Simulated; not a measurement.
# CaCo2Al2, a composed functional: a self-consistent calculation at fixed positions

Program: an electronic-structure code (development build), plane waves with its own PAW datasets. The cell is a known structure type with other elements put in, then strained and with its atoms displaced. It was generated, and needn't be a real material.

## Input

Lengths are in Å, energies in eV and positions fractional. Keys for the starting density, mixing and convergence are left out.

```yaml
crystal:
  lattice:
    - [1.897932, 3.353078, 0.03739]
    - [-1.933503, 3.373615, 0.016171]
    - [0.036841, 0.053689, 6.683525]
  atoms:
    - { symbol: Ca, position: [0.995784, 0.98731, 0.003133] }
    - { symbol: Co, position: [0.342468, 0.360311, 0.261842] }
    - { symbol: Co, position: [0.658992, 0.666883, 0.730639] }
    - { symbol: Al, position: [0.345634, 0.324825, 0.630388] }
    - { symbol: Al, position: [0.677353, 0.690892, 0.368999] }
kpoints:
  mp_grid: { grid: [5, 5, 3], shift: [0.0, 0.0, 0.5] }
magnetization:
  spin_polarized: false
scf:
  occupations: { method: fermi_dirac, width: 0.0617 }
  lower_state_search: "off"
hamiltonian:
  pseudopotentials: { kind: paw }
  xc: { exchange: { pbe: 0.19, rpw86: 0.81 }, correlation: lda }
basis:
  ecutwfc: 420
```

## Result

- Free energy: -13325.3667 eV per cell, -2665.0733 eV per atom (its zero depends on the PAW datasets)
- Energy extrapolated to zero smearing: -13325.3368 eV per cell
- Valence electrons: 50
- k-points at the start of the run: 38
- Spin: not polarised

Electrons near each atom are the smooth valence density's integral over a sphere (radii in Å: Ca 1.40, Co 1.39, Al 1.40). The spheres may overlap, only waves up to 11 Å⁻¹ are summed, and the values aren't ionic charges.

| Atom | Electrons |
|---|---|
| Ca 1 | 8.64 |
| Co 2 | 16.91 |
| Co 3 | 16.92 |
| Al 4 | 2.44 |
| Al 5 | 2.43 |

Long-wave Fourier components of the smooth valence density, as its integral over the cell times exp(-iG·r), in electrons:

| h k l | d, Å | Re | Im |
|---|---|---|---|
| 0 0 1 | 6.683 | 2.45 | -0.25 |
| 1 1 0 | 3.363 | -4.90 | 1.69 |
| 0 1 0 | 3.345 | -9.76 | 1.84 |
| 0 0 2 | 3.341 | -20.2 | -1.50 |
| 1 0 0 | 3.314 | -9.23 | 0.28 |
| 1 1 1 | 3.023 | 29.8 | -1.09 |
| 0 1 -1 | 2.993 | 27.2 | -1.85 |
| 1 0 1 | 2.990 | -13.1 | -0.43 |
| 0 1 1 | 2.989 | -12.6 | 1.48 |
| 1 1 -1 | 2.985 | -15.6 | 3.12 |
| 1 0 -1 | 2.948 | 27.6 | -0.34 |
| 1 1 2 | 2.389 | 8.79 | 0.10 |
| 1 0 2 | 2.374 | 19.9 | 0.62 |
| 0 1 -2 | 2.366 | 13.2 | -0.63 |

This state isn't known to be the ground state.
